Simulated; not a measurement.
# Ti2O4, r2SCAN with spin-orbit coupling: a self-consistent calculation at fixed positions

Program: an electronic-structure code (development build), plane waves with its own PAW datasets. The cell is a known structure type with other elements put in, at an estimated volume. It was generated, and needn't be a real material.

## Input

Lengths are in Å, energies in eV and positions fractional. Keys for the starting density, mixing and convergence are left out.

```yaml
crystal:
  lattice:
    - [4.301466, 0.0, 0.0]
    - [0.0, 4.301466, 0.0]
    - [0.0, 0.0, 2.892913]
  atoms:
    - { symbol: Ti, position: [0.0, 0.0, 0.0], spin: 1, spin_axis: [0.0, 0.0, 1.0] }
    - { symbol: Ti, position: [0.5, 0.5, 0.5], spin: 1, spin_axis: [0.0, 0.0, 1.0] }
    - { symbol: O, position: [0.3071, 0.3071, 0.0] }
    - { symbol: O, position: [0.1929, 0.8071, 0.5] }
    - { symbol: O, position: [0.6929, 0.6929, 0.0] }
    - { symbol: O, position: [0.8071, 0.1929, 0.5] }
kpoints:
  mp_grid: { grid: [4, 4, 6], shift: [0.5, 0.5, 0.0] }
magnetization:
  noncollinear: true
  spin_orbit: true
scf:
  occupations: { method: gaussian, width: 0.0287 }
hamiltonian:
  pseudopotentials: { kind: paw_fr }
  xc: r2scan
basis:
  ecutwfc: 500
```

## Result

- Free energy: -7289.6173 eV per cell, -1214.9362 eV per atom (its zero depends on the PAW datasets)
- Energy extrapolated to zero smearing: -7289.6173 eV per cell
- Valence electrons: 48
- k-points at the start of the run: 12
- Spin: spinor wavefunctions, with every site's spin moment under 0.01 μB

Electrons near each atom are the smooth valence density's integral over a sphere (radii in Å: Ti 1.40, O 0.95). The spheres may overlap, only waves up to 11 Å⁻¹ are summed, and the values aren't ionic charges.

| Atom | Electrons |
|---|---|
| Ti 1 | 12.92 |
| Ti 2 | 12.92 |
| O 3 | 5.94 |
| O 4 | 5.94 |
| O 5 | 5.94 |
| O 6 | 5.94 |

Long-wave Fourier components of the smooth valence density, as its integral over the cell times exp(-iG·r), in electrons:

| h k l | d, Å | Re | Im |
|---|---|---|---|
| 1 1 0 | 3.042 | 16.7 | 0.00 |
| 1 -1 0 | 3.042 | 16.7 | 0.00 |
| 0 1 1 | 2.401 | 6.36 | 0.00 |
| 0 1 -1 | 2.401 | 6.36 | 0.00 |
| 1 0 1 | 2.401 | 6.36 | 0.00 |
| 1 0 -1 | 2.401 | 6.36 | 0.00 |
| 0 2 0 | 2.151 | 0.29 | 0.00 |
| 2 0 0 | 2.151 | 0.29 | 0.00 |
| 1 1 1 | 2.096 | -11.6 | 0.00 |
| 1 1 -1 | 2.096 | -11.6 | 0.00 |
| 1 -1 1 | 2.096 | 11.6 | 0.00 |
| 1 -1 -1 | 2.096 | 11.6 | 0.00 |
| 1 2 0 | 1.924 | 7.23 | 0.00 |
| 1 -2 0 | 1.924 | -7.23 | 0.00 |

This state isn't known to be the ground state.
